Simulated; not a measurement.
# YbS2Rb, PBEsol: a self-consistent calculation at fixed positions

Program: an electronic-structure code (development build), plane waves with its own PAW datasets. The cell is strained, with displaced atoms. It was generated, and needn't be a real material.

## Input

Lengths are in Å, energies in eV and positions fractional. Keys for the starting density, mixing and convergence are left out.

```yaml
crystal:
  lattice:
    - [2.004233, 3.531515, 0.022348]
    - [-2.032163, 3.547641, 0.025352]
    - [0.003609, -2.307466, 7.711122]
  atoms:
    - { symbol: Yb, position: [0.502094, 0.483911, 0.498854] }
    - { symbol: S, position: [0.24875, 0.238478, 0.690001] }
    - { symbol: S, position: [0.722763, 0.801977, 0.297629] }
    - { symbol: Rb, position: [0.982116, 0.023153, 0.025052] }
kpoints:
  mp_grid: { grid: [5, 5, 3], shift: [0.5, 0.5, 0.0] }
magnetization:
  spin_polarized: false
scf:
  occupations: { method: fermi_dirac }
  lower_state_search: "off"
hamiltonian:
  pseudopotentials: { kind: paw }
  xc: pbesol
basis:
  ecutwfc: 420
```

## Result

- Free energy: -18669.5706 eV per cell, -4667.3926 eV per atom (its zero depends on the PAW datasets)
- Energy extrapolated to zero smearing: -18669.4602 eV per cell
- Valence electrons: 45
- k-points at the start of the run: 38
- Spin: not polarised

Electrons near each atom are the smooth valence density's integral over a sphere (radii in Å: Yb 1.40, S 1.32, Rb 1.40). The spheres may overlap, only waves up to 11 Å⁻¹ are summed, and the values aren't ionic charges.

| Atom | Electrons |
|---|---|
| Yb 1 | 21.95 |
| S 2 | 5.28 |
| S 3 | 5.31 |
| Rb 4 | 7.48 |

Long-wave Fourier components of the smooth valence density, as the integral over the cell of the density times exp(-iG·r), in electrons:

| h k l | d, Å | Re | Im |
|---|---|---|---|
| 0 0 1 | 7.726 | -18.2 | -1.51 |
| 0 0 2 | 3.863 | 17.8 | -1.86 |
| 1 1 -1 | 3.492 | -11.2 | -0.95 |
| 0 1 0 | 3.483 | -11.3 | -2.67 |
| 1 0 0 | 3.458 | -13.3 | 0.76 |
| 1 1 0 | 3.398 | 15.8 | 1.63 |
| 0 1 -1 | 3.359 | 15.9 | 2.75 |
| 1 0 -1 | 3.341 | 16.2 | 0.61 |
| 0 1 1 | 3.018 | 24.9 | 0.12 |
| 1 1 -2 | 3.002 | 24.8 | 1.82 |
| 1 0 1 | 3.000 | 25.7 | 0.40 |
| 1 1 1 | 2.832 | -9.84 | -2.22 |
| 0 1 -2 | 2.792 | -9.81 | -1.20 |
| 1 0 -2 | 2.783 | -9.05 | 2.01 |

This state isn't known to be the ground state.
